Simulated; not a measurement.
# Tm2Te6, PBE: a self-consistent calculation at fixed positions

Program: an electronic-structure code (development build), plane waves with its own PAW datasets. The cell is disordered. It was generated, and needn't be a real material.

## Input

Lengths are in Å, energies in eV and positions fractional. Keys for the starting density, mixing and convergence are left out.

```yaml
crystal:
  lattice:
    - [6.882656, 0.690023, -0.073718]
    - [-0.572064, 5.285592, 0.541283]
    - [0.528099, -1.009457, 6.190234]
  atoms:
    - { symbol: Tm, position: [0.417168, 0.216067, 0.692513] }
    - { symbol: Tm, position: [0.850758, 0.573002, 0.58471] }
    - { symbol: Te, position: [0.108632, 0.000263, 0.351918] }
    - { symbol: Te, position: [0.195564, 0.715379, 0.903069] }
    - { symbol: Te, position: [0.35187, 0.554055, 0.292188] }
    - { symbol: Te, position: [0.512783, 0.0601, 0.166014] }
    - { symbol: Te, position: [0.985311, 0.187143, 0.926063] }
    - { symbol: Te, position: [0.741723, 0.604982, 0.093785] }
kpoints:
  mp_grid: { grid: [3, 4, 3], shift: [0.5, 0.5, 0.0] }
magnetization:
  spin_polarized: false
scf:
  occupations: { method: fermi_dirac }
  lower_state_search: "off"
hamiltonian:
  pseudopotentials: { kind: paw }
  xc: pbe
basis:
  ecutwfc: 420
```

## Result

- Free energy: -67703.3619 eV per cell, -8462.9202 eV per atom (its zero depends on the PAW datasets)
- Energy extrapolated to zero smearing: -67702.9491 eV per cell
- Valence electrons: 142
- k-points at the start of the run: 18
- Spin: not polarised

Electrons near each atom are the smooth valence density's integral over a sphere (radii in Å: Tm 1.40, Te 1.40). The spheres may overlap, only waves up to 11 Å⁻¹ are summed, and the values aren't ionic charges.

| Atom | Electrons |
|---|---|
| Tm 1 | 20.81 |
| Tm 2 | 20.79 |
| Te 3 | 14.15 |
| Te 4 | 14.17 |
| Te 5 | 14.15 |
| Te 6 | 14.14 |
| Te 7 | 14.13 |
| Te 8 | 14.16 |

Long-wave Fourier components of the smooth valence density, as its integral over the cell times exp(-iG·r), in electrons:

| h k l | d, Å | Re | Im |
|---|---|---|---|
| 1 0 0 | 6.906 | 0.88 | -10.7 |
| 0 0 1 | 6.270 | 5.40 | -0.33 |
| 0 1 0 | 5.332 | -8.73 | -2.32 |
| 1 0 1 | 4.778 | -0.75 | 8.73 |
| 1 0 -1 | 4.517 | 0.72 | -8.87 |
| 1 -1 0 | 4.231 | 3.36 | -34.5 |
| 1 1 0 | 4.210 | -11.4 | -4.38 |
| 0 1 -1 | 4.204 | -6.60 | 9.14 |
| 0 1 1 | 3.933 | 22.9 | -5.27 |
| 1 -1 1 | 3.660 | 6.92 | 15.5 |
| 1 1 -1 | 3.526 | 19.1 | 10.6 |
| 1 1 1 | 3.465 | 4.52 | -18.3 |
| 2 0 0 | 3.453 | 4.71 | 23.2 |
| 1 -1 -1 | 3.372 | -26.9 | 26.8 |

This state isn't known to be the ground state.
